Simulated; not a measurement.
# Sc2Al2BGa, a composed functional: a self-consistent calculation at fixed positions

Program: an electronic-structure code (development build), plane waves with its own PAW datasets. The cell is a crystal's, with a point defect. It was generated, and needn't be a real material.

## Input

Lengths are in Å, energies in eV and positions fractional. Keys for the starting density, mixing and convergence are left out.

```yaml
crystal:
  lattice:
    - [3.395195, 0.001395, 0.002001]
    - [1.694561, -7.394513, 0.000596]
    - [-0.001933, -0.00018, -3.276121]
  atoms:
    - { symbol: Sc, position: [0.101114, 0.838199, 0.698557] }
    - { symbol: Sc, position: [0.89471, 0.186027, 0.233112] }
    - { symbol: Al, position: [0.319392, 0.413433, 0.735366] }
    - { symbol: Al, position: [0.662749, 0.623885, 0.223837] }
    - { symbol: B, position: [0.490771, 0.049197, 0.763508] }
    - { symbol: Ga, position: [0.576549, 0.915361, 0.277421] }
kpoints:
  mp_grid: { grid: [5, 3, 6], shift: [0.5, 0.5, 0.0] }
magnetization:
  spin_polarized: false
scf:
  occupations: { method: cold, width: 0.2063 }
  lower_state_search: "off"
hamiltonian:
  pseudopotentials: { kind: paw }
  xc: { exchange: { slater: 0.38, rpbe: 0.62 }, correlation: lda }
basis:
  ecutwfc: 420
```

## Result

- Free energy: -9277.7797 eV per cell, -1546.2966 eV per atom (its zero depends on the PAW datasets)
- Energy extrapolated to zero smearing: -9277.7746 eV per cell
- Valence electrons: 44
- k-points at the start of the run: 46
- Spin: not polarised

Electrons near each atom are the smooth valence density's integral over a sphere (radii in Å: Sc 1.40, Al 1.40, B 1.15, Ga 1.40). The spheres may overlap, only waves up to 11 Å⁻¹ are summed, and the values aren't ionic charges.

| Atom | Electrons |
|---|---|
| Sc 1 | 10.49 |
| Sc 2 | 9.89 |
| Al 3 | 2.14 |
| Al 4 | 2.44 |
| B 5 | 3.27 |
| Ga 6 | 13.67 |

Long-wave Fourier components of the smooth valence density, as its integral over the cell times exp(-iG·r), in electrons:

| h k l | d, Å | Re | Im |
|---|---|---|---|
| 0 1 0 | 7.395 | 18.5 | 5.12 |
| 0 2 0 | 3.698 | -1.54 | 9.04 |
| 1 0 0 | 3.310 | 0.15 | 4.44 |
| 1 1 0 | 3.308 | 1.13 | -0.81 |
| 0 0 1 | 3.276 | -2.91 | -8.02 |
| 0 1 1 | 2.995 | -7.38 | -8.79 |
| 0 1 -1 | 2.995 | 3.24 | 2.53 |
| 1 -1 0 | 2.797 | -7.17 | 6.91 |
| 1 2 0 | 2.795 | -7.44 | -4.24 |
| 0 3 0 | 2.465 | -9.74 | 9.52 |
| 0 2 1 | 2.452 | -1.11 | -4.74 |
| 0 2 -1 | 2.452 | 0.61 | -1.71 |
| 1 0 -1 | 2.330 | -9.21 | -5.19 |
| 1 1 -1 | 2.329 | 5.09 | -7.61 |

This state isn't known to be the ground state.
